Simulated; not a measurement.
# Lu2V2O8, PBE +U: a self-consistent calculation at fixed positions

Program: an electronic-structure code (development build), plane waves with its own PAW datasets. The cell matches entry 9013527 of the Crystallography Open Database, at 1.038 times its volume per atom.

## Input

Lengths are in Å, energies in eV and positions fractional. Keys for the starting density, mixing and convergence are left out.

```yaml
crystal:
  lattice:
    - [-3.56630043, 3.56630043, 3.1865072]
    - [3.56630043, -3.56630043, 3.1865072]
    - [3.56630043, 3.56630043, -3.1865072]
  atoms:
    - { symbol: Lu, position: [0.875, 0.125, 0.75] }
    - { symbol: Lu, position: [0.125, 0.875, 0.25] }
    - { symbol: V, position: [0.625, 0.375, 0.25] }
    - { symbol: V, position: [0.375, 0.625, 0.75] }
    - { symbol: O, position: [0.6467, 0.2088, 0.4379] }
    - { symbol: O, position: [0.2088, 0.2709, 0.5621] }
    - { symbol: O, position: [0.2709, 0.2088, 0.0621] }
    - { symbol: O, position: [0.2088, 0.6467, 0.9379] }
    - { symbol: O, position: [0.3533, 0.7912, 0.5621] }
    - { symbol: O, position: [0.7912, 0.3533, 0.0621] }
    - { symbol: O, position: [0.7291, 0.7912, 0.9379] }
    - { symbol: O, position: [0.7912, 0.7291, 0.4379] }
kpoints:
  mp_grid: { grid: [4, 4, 4], shift: [0.5, 0.5, 0.5] }
magnetization:
  spin_polarized: false
scf:
  occupations: { method: gaussian, width: 0.1705 }
hamiltonian:
  pseudopotentials: { kind: paw }
  xc: pbe
  hubbard:
    projectors: all-electron-ortho-atomic
    sites: [{ species: V, l: d, u: 7.08, j: 0.76 }]
basis:
  ecutwfc: 420
```

## Result

- Free energy: -39831.2511 eV per cell, -3319.2709 eV per atom (its zero depends on the PAW datasets)
- Energy extrapolated to zero smearing: -39831.2511 eV per cell
- Valence electrons: 124
- k-points at the start of the run: 11
- Spin: not polarised

Electrons near each atom are the smooth valence density's integral over a sphere (radii in Å: Lu 1.40, V 1.40, O 0.95). The spheres may overlap, only waves up to 11 Å⁻¹ are summed, and the values aren't ionic charges.

| Atom | Electrons |
|---|---|
| Lu 1 | 22.80 |
| Lu 2 | 22.80 |
| V 3 | 14.80 |
| V 4 | 14.80 |
| O 5 | 5.75 |
| O 6 | 5.75 |
| O 7 | 5.75 |
| O 8 | 5.75 |
| O 9 | 5.75 |
| O 10 | 5.75 |
| O 11 | 5.75 |
| O 12 | 5.75 |

Eigenvalues of the Hubbard occupation matrices (for one spin):

- V 3 3d: 0.26 0.28 0.34 0.35 0.35
- V 4 3d: 0.26 0.28 0.34 0.35 0.35

Long-wave Fourier components of the smooth valence density, as its integral over the cell times exp(-iG·r), in electrons:

| h k l | d, Å | Re | Im |
|---|---|---|---|
| 0 1 0 | 4.752 | 12.4 | 0.00 |
| 0 1 -1 | 4.752 | -12.4 | 0.00 |
| 1 0 0 | 4.752 | 12.4 | 0.00 |
| 1 0 -1 | 4.752 | 12.4 | 0.00 |
| 1 -1 1 | 3.566 | -61.0 | 0.00 |
| 1 -1 -1 | 3.566 | 61.0 | 0.00 |
| 0 1 1 | 2.853 | 2.94 | 0.00 |
| 0 1 -2 | 2.853 | -2.94 | 0.00 |
| 1 0 1 | 2.853 | -2.94 | 0.00 |
| 1 0 -2 | 2.853 | -2.94 | 0.00 |
| 1 -2 0 | 2.853 | -2.94 | 0.00 |
| 1 -2 1 | 2.853 | -2.94 | 0.00 |
| 2 -1 0 | 2.853 | -2.94 | 0.00 |
| 2 -1 -1 | 2.853 | 2.94 | 0.00 |

This state isn't known to be the ground state.
